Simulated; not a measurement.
# GeH4, PBE: a self-consistent calculation at fixed positions

Program: an electronic-structure code (development build), plane waves with its own PAW datasets. The system is an isolated atom, molecule or cluster in a periodic box.

## Input

Lengths are in Å, energies in eV and positions fractional. Keys for the starting density, mixing and convergence are left out.

```yaml
crystal:
  lattice:
    - [9.553655, 0.0, 0.0]
    - [0.0, 9.67011, 0.0]
    - [0.0, 0.0, 9.749529]
  atoms:
    - { symbol: Ge, position: [0.530101363, 0.474369465, 0.515446549] }
    - { symbol: H, position: [0.605524501, 0.487048494, 0.383336709] }
    - { symbol: H, position: [0.391196067, 0.396624758, 0.490791754] }
    - { symbol: H, position: [0.493665413, 0.613515034, 0.578319972] }
    - { symbol: H, position: [0.608803933, 0.386484966, 0.616663291] }
kpoints:
  mp_grid: { grid: [1, 1, 1], shift: [0.0, 0.0, 0.0] }
magnetization:
  spin_polarized: false
scf:
  occupations: { method: fermi_dirac }
  lower_state_search: "off"
hamiltonian:
  pseudopotentials: { kind: paw }
  xc: pbe
basis:
  ecutwfc: 420
```

## Result

- Free energy: -4357.8680 eV per cell, -871.5736 eV per atom (its zero depends on the PAW datasets)
- Energy extrapolated to zero smearing: -4357.8680 eV per cell
- Valence electrons: 18
- k-points at the start of the run: 1
- Spin: not polarised

Electrons near each atom are the smooth valence density's integral over a sphere (radii in Å: Ge 1.40, H 0.66). The spheres may overlap, only waves up to 11 Å⁻¹ are summed, and the values aren't ionic charges.

| Atom | Electrons |
|---|---|
| Ge 1 | 13.66 |
| H 2 | 0.72 |
| H 3 | 0.68 |
| H 4 | 0.69 |
| H 5 | 0.70 |

Long-wave Fourier components of the smooth valence density, as its integral over the cell times exp(-iG·r), in electrons:

| h k l | d, Å | Re | Im |
|---|---|---|---|
| 0 0 1 | 9.749 | -16.6 | 1.70 |
| 0 1 0 | 9.670 | -16.4 | -2.82 |
| 1 0 0 | 9.554 | -16.3 | 3.04 |
| 0 1 1 | 6.866 | 15.4 | 1.22 |
| 0 1 -1 | 6.866 | 14.9 | 3.95 |
| 1 0 1 | 6.824 | 14.8 | -4.23 |
| 1 0 -1 | 6.824 | 15.4 | -1.00 |
| 1 1 0 | 6.796 | 15.4 | -0.50 |
| 1 -1 0 | 6.796 | 14.5 | -5.25 |
| 1 1 1 | 5.575 | -14.3 | 1.91 |
| 1 1 -1 | 5.575 | -14.3 | -1.33 |
| 1 -1 1 | 5.575 | -13.2 | 5.75 |
| 1 -1 -1 | 5.575 | -13.9 | 3.69 |
| 0 0 2 | 4.875 | 13.2 | -2.92 |

This state isn't known to be the ground state.
